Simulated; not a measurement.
# In3Y3Ge2Ni, PBE: a self-consistent calculation at fixed positions

Program: an electronic-structure code (development build), plane waves with its own PAW datasets. The cell is a known structure type with other elements put in, at an estimated volume. It was generated, and needn't be a real material.

## Input

Lengths are in Å, energies in eV and positions fractional. Keys for the starting density, mixing and convergence are left out.

```yaml
crystal:
  lattice:
    - [7.456476, 0.0, 0.0]
    - [0.0, 7.456476, 0.0]
    - [0.0, 0.0, 4.460621]
  atoms:
    - { symbol: In, position: [0.2268, 0.0, 0.5] }
    - { symbol: In, position: [0.7732, 0.7732, 0.5] }
    - { symbol: In, position: [0.0, 0.2268, 0.5] }
    - { symbol: "Y", position: [0.5963, 0.0, 0.0] }
    - { symbol: "Y", position: [0.4037, 0.4037, 0.0] }
    - { symbol: "Y", position: [0.0, 0.5963, 0.0] }
    - { symbol: Ge, position: [0.33333, 0.66667, 0.5] }
    - { symbol: Ge, position: [0.66667, 0.33333, 0.5] }
    - { symbol: Ni, position: [0.0, 0.0, 0.0] }
kpoints:
  mp_grid: { grid: [3, 3, 4], shift: [0.5, 0.5, 0.5] }
magnetization:
  spin_polarized: false
scf:
  occupations: { method: fermi_dirac }
  lower_state_search: "off"
hamiltonian:
  pseudopotentials: { kind: paw }
  xc: pbe
basis:
  ecutwfc: 420
```

## Result

- Free energy: -42769.0832 eV per cell, -4752.1204 eV per atom (its zero depends on the PAW datasets)
- Energy extrapolated to zero smearing: -42768.9534 eV per cell
- Valence electrons: 118
- k-points at the start of the run: 8
- Spin: not polarised

Electrons near each atom are the smooth valence density's integral over a sphere (radii in Å: In 1.40, Y 1.40, Ge 1.40, Ni 1.38). The spheres may overlap, only waves up to 11 Å⁻¹ are summed, and the values aren't ionic charges.

| Atom | Electrons |
|---|---|
| In 1 | 11.64 |
| In 2 | 11.49 |
| In 3 | 11.64 |
| Y 4 | 8.75 |
| Y 5 | 8.82 |
| Y 6 | 8.75 |
| Ge 7 | 12.80 |
| Ge 8 | 12.80 |
| Ni 9 | 17.34 |

Long-wave Fourier components of the smooth valence density, as its integral over the cell times exp(-iG·r), in electrons:

| h k l | d, Å | Re | Im |
|---|---|---|---|
| 0 1 0 | 7.457 | 13.1 | 0.04 |
| 1 0 0 | 7.457 | 13.1 | 0.04 |
| 1 1 0 | 5.272 | 23.1 | -0.84 |
| 1 -1 0 | 5.272 | 12.6 | 0.00 |
| 0 0 1 | 4.461 | -14.9 | 0.00 |
| 0 1 1 | 3.828 | 10.1 | 0.03 |
| 0 1 -1 | 3.828 | 10.1 | 0.03 |
| 1 0 1 | 3.828 | 10.1 | 0.03 |
| 1 0 -1 | 3.828 | 10.1 | 0.03 |
| 0 2 0 | 3.728 | 6.82 | -0.01 |
| 2 0 0 | 3.728 | 6.82 | -0.01 |
| 1 1 1 | 3.405 | -8.19 | 26.5 |
| 1 1 -1 | 3.405 | -8.19 | 26.5 |
| 1 -1 1 | 3.405 | 10.2 | 0.00 |

This state isn't known to be the ground state.
